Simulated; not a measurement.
# Cr2F6, r2SCAN: a self-consistent calculation at fixed positions

Program: an electronic-structure code (development build), plane waves with its own PAW datasets. The cell matches entry 2102659 of the Crystallography Open Database, at 0.993 times its volume per atom.

## Input

Lengths are in Å, energies in eV and positions fractional. Keys for the starting density, mixing and convergence are left out.

```yaml
crystal:
  lattice:
    - [4.61506, 0.0, 0.0]
    - [-2.30753, 3.996762, 0.0]
    - [0.0, -2.664505, 4.37682]
  atoms:
    - { symbol: Cr, position: [0.0, 0.0, 0.0], spin: 3.0 }
    - { symbol: Cr, position: [0.5, 0.0, 0.5], spin: -3.0 }
    - { symbol: F, position: [0.909, 0.5, 0.75] }
    - { symbol: F, position: [0.25, 0.159, 0.75] }
    - { symbol: F, position: [0.591, 0.841, 0.75] }
    - { symbol: F, position: [0.091, 0.5, 0.25] }
    - { symbol: F, position: [0.75, 0.841, 0.25] }
    - { symbol: F, position: [0.409, 0.159, 0.25] }
kpoints:
  mp_grid: { grid: [5, 5, 4], shift: [0.0, 0.5, 0.0] }
magnetization:
  spin_polarized: true
scf:
  occupations: { method: fermi_dirac }
hamiltonian:
  pseudopotentials: { kind: paw }
  xc: r2scan
basis:
  ecutwfc: 500
```

## Result

- Free energy: -11631.0752 eV per cell, -1453.8844 eV per atom (its zero depends on the PAW datasets)
- Energy extrapolated to zero smearing: -11631.0752 eV per cell
- Valence electrons: 70
- k-points at the start of the run: 51
- Spin: collinear
- Total spin moment of the cell: about 0.0 μB

Electrons near each atom are the smooth valence density's integral over a sphere (radii in Å: Cr 1.40, F 0.96). The spheres may overlap, only waves up to 11 Å⁻¹ are summed, and the values aren't ionic charges. The spin moments are the program's own, from other spheres that don't overlap.

| Atom | Electrons | Spin moment, μB |
|---|---|---|
| Cr 1 | 14.62 | 2.33 |
| Cr 2 | 14.62 | -2.33 |
| F 3 | 6.82 | 0.00 |
| F 4 | 6.82 | 0.00 |
| F 5 | 6.82 | 0.00 |
| F 6 | 6.82 | 0.00 |
| F 7 | 6.82 | 0.00 |
| F 8 | 6.82 | 0.00 |

Long-wave Fourier components of the smooth valence density, as its integral over the cell times exp(-iG·r), in electrons:

| h k l | d, Å | Re | Im |
|---|---|---|---|
| 0 1 0 | 3.414 | 20.7 | 0.00 |
| 1 0 -1 | 3.414 | 20.7 | 0.00 |
| 1 -1 1 | 3.414 | 20.7 | 0.00 |
| 1 0 1 | 2.537 | 15.6 | 0.00 |
| 1 -1 -1 | 2.537 | 15.6 | 0.00 |
| 0 1 -2 | 2.537 | 15.6 | 0.00 |
| 1 1 -1 | 2.308 | 1.51 | 0.00 |
| 1 -2 1 | 2.308 | 1.51 | 0.00 |
| 2 -1 0 | 2.308 | 1.51 | 0.00 |
| 0 0 2 | 2.188 | -11.8 | 0.00 |
| 1 1 0 | 2.041 | -21.2 | 0.00 |
| 1 1 -2 | 2.041 | 21.2 | 0.00 |
| 1 -2 0 | 2.041 | 21.2 | 0.00 |
| 1 -2 2 | 2.041 | -21.2 | 0.00 |

This state isn't known to be the ground state.
